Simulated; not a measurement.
# Se4Li2Nb2, r2SCAN with spin-orbit coupling: a self-consistent calculation at fixed positions

Program: an electronic-structure code (development build), plane waves with its own PAW datasets. The cell is a known structure type with other elements put in, then strained and with its atoms displaced. It was generated, and needn't be a real material.

## Input

Lengths are in Å, energies in eV and positions fractional. Keys for the starting density, mixing and convergence are left out.

```yaml
crystal:
  lattice:
    - [1.685595, 2.950336, 0.037452]
    - [-1.754554, 2.99015, 0.032747]
    - [0.018222, 0.156957, 13.02633]
  atoms:
    - { symbol: Se, position: [0.344297, 0.370096, 0.122756] }
    - { symbol: Se, position: [0.673774, 0.625068, 0.649519] }
    - { symbol: Se, position: [0.21756, 0.414657, 0.373388] }
    - { symbol: Se, position: [0.633288, 0.748369, 0.862374] }
    - { symbol: Li, position: [0.001433, 0.049454, 0.984388] }
    - { symbol: Li, position: [0.986998, 0.965279, 0.485181] }
    - { symbol: Nb, position: [0.117546, 0.994475, 0.224168], spin: 1, spin_axis: [0.0014, 0.01205, 0.99993] }
    - { symbol: Nb, position: [0.998368, 0.935895, 0.752671], spin: 1, spin_axis: [0.0014, 0.01205, 0.99993] }
kpoints:
  mp_grid: { grid: [6, 6, 2], shift: [0.0, 0.5, 0.5] }
magnetization:
  noncollinear: true
  spin_orbit: true
scf:
  occupations: { method: fermi_dirac }
hamiltonian:
  pseudopotentials: { kind: paw_fr }
  xc: r2scan
basis:
  ecutwfc: 500
```

## Result

- Free energy: -31430.0509 eV per cell, -3928.7564 eV per atom (its zero depends on the PAW datasets)
- Energy extrapolated to zero smearing: -31430.0351 eV per cell
- Valence electrons: 96
- k-points at the start of the run: 72
- Spin: spinor wavefunctions, with every site's spin moment under 0.01 μB

Electrons near each atom are the smooth valence density's integral over a sphere (radii in Å: Se 1.40, Li 1.40, Nb 1.40). The spheres may overlap, only waves up to 11 Å⁻¹ are summed, and the values aren't ionic charges.

| Atom | Electrons |
|---|---|
| Se 1 | 15.71 |
| Se 2 | 15.61 |
| Se 3 | 15.24 |
| Se 4 | 15.74 |
| Li 5 | 2.98 |
| Li 6 | 2.89 |
| Nb 7 | 11.73 |
| Nb 8 | 12.15 |

Long-wave Fourier components of the smooth valence density, as its integral over the cell times exp(-iG·r), in electrons:

| h k l | d, Å | Re | Im |
|---|---|---|---|
| 0 0 1 | 13.024 | 3.39 | 2.63 |
| 0 0 2 | 6.512 | -23.2 | -1.62 |
| 0 0 3 | 4.341 | -2.86 | -8.78 |
| 0 0 4 | 3.256 | -26.5 | 7.47 |
| 0 1 0 | 3.007 | -8.11 | 7.94 |
| 1 1 0 | 2.969 | -6.25 | -0.78 |
| 1 0 0 | 2.947 | -0.78 | -6.16 |
| 0 1 1 | 2.936 | -19.3 | 5.01 |
| 0 1 -1 | 2.924 | 32.8 | -5.33 |
| 1 1 1 | 2.910 | 21.0 | 0.87 |
| 1 0 1 | 2.883 | -38.2 | -5.34 |
| 1 1 -1 | 2.880 | -18.8 | 2.14 |
| 1 0 -1 | 2.865 | 24.9 | 4.60 |
| 0 1 2 | 2.740 | -11.4 | -2.82 |

This state isn't known to be the ground state.
